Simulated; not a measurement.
# F6AgGe, PBE with spin-orbit coupling: a self-consistent calculation at fixed positions

Program: an electronic-structure code (development build), plane waves with its own PAW datasets. The cell is a known structure type with other elements put in, at an estimated volume. It was generated, and needn't be a real material.

## Input

Lengths are in Å, energies in eV and positions fractional. Keys for the starting density, mixing and convergence are left out.

```yaml
crystal:
  lattice:
    - [5.047545, 0.0, 0.0]
    - [-2.453016, 4.4657, 0.0]
    - [0.066741, -2.663201, 4.769038]
  atoms:
    - { symbol: F, position: [0.2508, 0.8537, 0.7367] }
    - { symbol: F, position: [0.7492, 0.1463, 0.2633] }
    - { symbol: F, position: [0.5758, 0.4399, 0.7232] }
    - { symbol: F, position: [0.4242, 0.5601, 0.2768] }
    - { symbol: F, position: [0.8644, 0.1243, 0.7376] }
    - { symbol: F, position: [0.1356, 0.8757, 0.2624] }
    - { symbol: Ag, position: [0.0, 0.0, 0.0] }
    - { symbol: Ge, position: [0.5, 0.0, 0.5] }
kpoints:
  mp_grid: { grid: [4, 5, 4], shift: [0.5, 0.5, 0.5] }
magnetization:
  noncollinear: true
  spin_orbit: true
scf:
  occupations: { method: fermi_dirac, width: 0.1015 }
hamiltonian:
  pseudopotentials: { kind: paw_fr }
  xc: pbe
basis:
  ecutwfc: 420
```

## Result

- Free energy: -16736.1651 eV per cell, -2092.0206 eV per atom (its zero depends on the PAW datasets)
- Energy extrapolated to zero smearing: -16736.1026 eV per cell
- Valence electrons: 75
- k-points at the start of the run: 40
- Spin: spinor wavefunctions, with every site's spin moment under 0.01 μB

Electrons near each atom are the smooth valence density's integral over a sphere (radii in Å: F 0.96, Ag 1.40, Ge 1.40). The spheres may overlap, only waves up to 11 Å⁻¹ are summed, and the values aren't ionic charges.

| Atom | Electrons |
|---|---|
| F 1 | 6.70 |
| F 2 | 6.70 |
| F 3 | 6.69 |
| F 4 | 6.69 |
| F 5 | 6.70 |
| F 6 | 6.70 |
| Ag 7 | 18.13 |
| Ge 8 | 13.90 |

Long-wave Fourier components of the smooth valence density, as its integral over the cell times exp(-iG·r), in electrons:

| h k l | d, Å | Re | Im |
|---|---|---|---|
| 0 0 1 | 4.769 | 0.10 | 0.00 |
| 1 0 0 | 4.285 | 1.14 | 0.00 |
| 1 -1 0 | 4.189 | 1.62 | 0.00 |
| 0 1 -1 | 4.177 | 1.29 | 0.00 |
| 0 1 0 | 3.899 | 29.6 | 0.00 |
| 1 -1 1 | 3.705 | 28.2 | 0.00 |
| 1 0 -1 | 3.674 | 28.0 | 0.00 |
| 1 0 1 | 2.854 | 20.0 | 0.00 |
| 1 -1 -1 | 2.783 | 16.7 | 0.00 |
| 0 1 -2 | 2.704 | 17.2 | 0.00 |
| 1 1 -1 | 2.576 | 10.4 | 0.00 |
| 1 -2 1 | 2.544 | 3.21 | 0.00 |
| 2 -1 0 | 2.523 | 3.63 | 0.00 |
| 0 1 1 | 2.483 | 5.45 | 0.00 |

A later search on this cell and these settings reached a state 7.6 meV per atom lower, so the state above isn't the ground state.
